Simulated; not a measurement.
# Zr16Cu8, PBE: a self-consistent calculation at fixed positions

Program: an electronic-structure code (development build), plane waves with its own PAW datasets. The cell is strained, with displaced atoms. It was generated, and needn't be a real material.

## Input

Lengths are in Å, energies in eV and positions fractional. Keys for the starting density, mixing and convergence are left out.

```yaml
crystal:
  lattice:
    - [-0.013467, 0.073594, 7.089739]
    - [2.076985, -7.934217, -0.087217]
    - [9.261774, 0.002689, 3.527272]
  atoms:
    - { symbol: Zr, position: [0.46773, 0.762045, 0.085139] }
    - { symbol: Zr, position: [0.95329, 0.728783, 0.1119] }
    - { symbol: Zr, position: [0.46894, 0.253828, 0.574564] }
    - { symbol: Zr, position: [0.980569, 0.260901, 0.573537] }
    - { symbol: Zr, position: [0.038881, 0.756165, 0.414962] }
    - { symbol: Zr, position: [0.55306, 0.73582, 0.426396] }
    - { symbol: Zr, position: [0.031472, 0.237212, 0.925245] }
    - { symbol: Zr, position: [0.560088, 0.238631, 0.917736] }
    - { symbol: Zr, position: [0.171405, 0.906692, 0.646311] }
    - { symbol: Zr, position: [0.669759, 0.906079, 0.663477] }
    - { symbol: Zr, position: [0.142417, 0.401571, 0.189633] }
    - { symbol: Zr, position: [0.683079, 0.406247, 0.161279] }
    - { symbol: Zr, position: [0.328301, 0.619457, 0.82364] }
    - { symbol: Zr, position: [0.84812, 0.587765, 0.813887] }
    - { symbol: Zr, position: [0.309348, 0.090954, 0.355204] }
    - { symbol: Zr, position: [0.834352, 0.085825, 0.345366] }
    - { symbol: Cu, position: [0.315897, 0.951526, 0.894027] }
    - { symbol: Cu, position: [0.806555, 0.965007, 0.881975] }
    - { symbol: Cu, position: [0.315471, 0.488657, 0.351569] }
    - { symbol: Cu, position: [0.775325, 0.448017, 0.390717] }
    - { symbol: Cu, position: [0.189765, 0.540162, 0.630023] }
    - { symbol: Cu, position: [0.680893, 0.54412, 0.624456] }
    - { symbol: Cu, position: [0.190536, 0.029267, 0.1309] }
    - { symbol: Cu, position: [0.696262, 0.034029, 0.118002] }
kpoints:
  mp_grid: { grid: [3, 3, 2], shift: [0.0, 0.5, 0.5] }
magnetization:
  spin_polarized: false
scf:
  occupations: { method: gaussian, width: 0.0324 }
  lower_state_search: "off"
hamiltonian:
  pseudopotentials: { kind: paw }
  xc: pbe
basis:
  ecutwfc: 420
```

## Result

- Free energy: -119940.9726 eV per cell, -4997.5405 eV per atom (its zero depends on the PAW datasets)
- Energy extrapolated to zero smearing: -119940.9641 eV per cell
- Valence electrons: 344
- k-points at the start of the run: 9
- Spin: not polarised

Electrons near each atom are the smooth valence density's integral over a sphere (radii in Å: Zr 1.40, Cu 1.40). The spheres may overlap, only waves up to 11 Å⁻¹ are summed, and the values aren't ionic charges.

| Atom | Electrons |
|---|---|
| Zr 1 | 9.83 |
| Zr 2 | 9.86 |
| Zr 3 | 9.90 |
| Zr 4 | 9.83 |
| Zr 5 | 9.86 |
| Zr 6 | 9.87 |
| Zr 7 | 9.82 |
| Zr 8 | 9.79 |
| Zr 9 | 10.04 |
| Zr 10 | 9.98 |
| Zr 11 | 10.00 |
| Zr 12 | 9.93 |
| Zr 13 | 9.95 |
| Zr 14 | 10.01 |
| Zr 15 | 10.02 |
| Zr 16 | 9.99 |
| Cu 17 | 18.57 |
| Cu 18 | 18.58 |
| Cu 19 | 18.62 |
| Cu 20 | 18.77 |
| Cu 21 | 18.65 |
| Cu 22 | 18.69 |
| Cu 23 | 18.60 |
| Cu 24 | 18.62 |

Long-wave Fourier components of the smooth valence density, as its integral over the cell times exp(-iG·r), in electrons:

| h k l | d, Å | Re | Im |
|---|---|---|---|
| 0 0 1 | 8.958 | -4.69 | -4.32 |
| 0 1 0 | 7.925 | 1.21 | 5.92 |
| 0 1 1 | 6.876 | 45.5 | -1.18 |
| 1 0 1 | 6.595 | -1.98 | -1.41 |
| 1 0 0 | 6.588 | -0.26 | 4.22 |
| 1 -1 0 | 5.376 | -4.67 | 2.20 |
| 0 1 -1 | 5.299 | 87.6 | 0.51 |
| 1 1 1 | 5.268 | -5.02 | -2.31 |
| 1 -1 1 | 4.892 | -11.1 | 0.07 |
| 1 1 0 | 4.804 | 8.72 | -5.86 |
| 1 0 2 | 4.571 | -6.02 | 4.82 |
| 1 0 -1 | 4.563 | 3.33 | 2.80 |
| 0 0 2 | 4.479 | 4.98 | -2.65 |
| 0 1 2 | 4.415 | 19.3 | -2.63 |

This state isn't known to be the ground state.
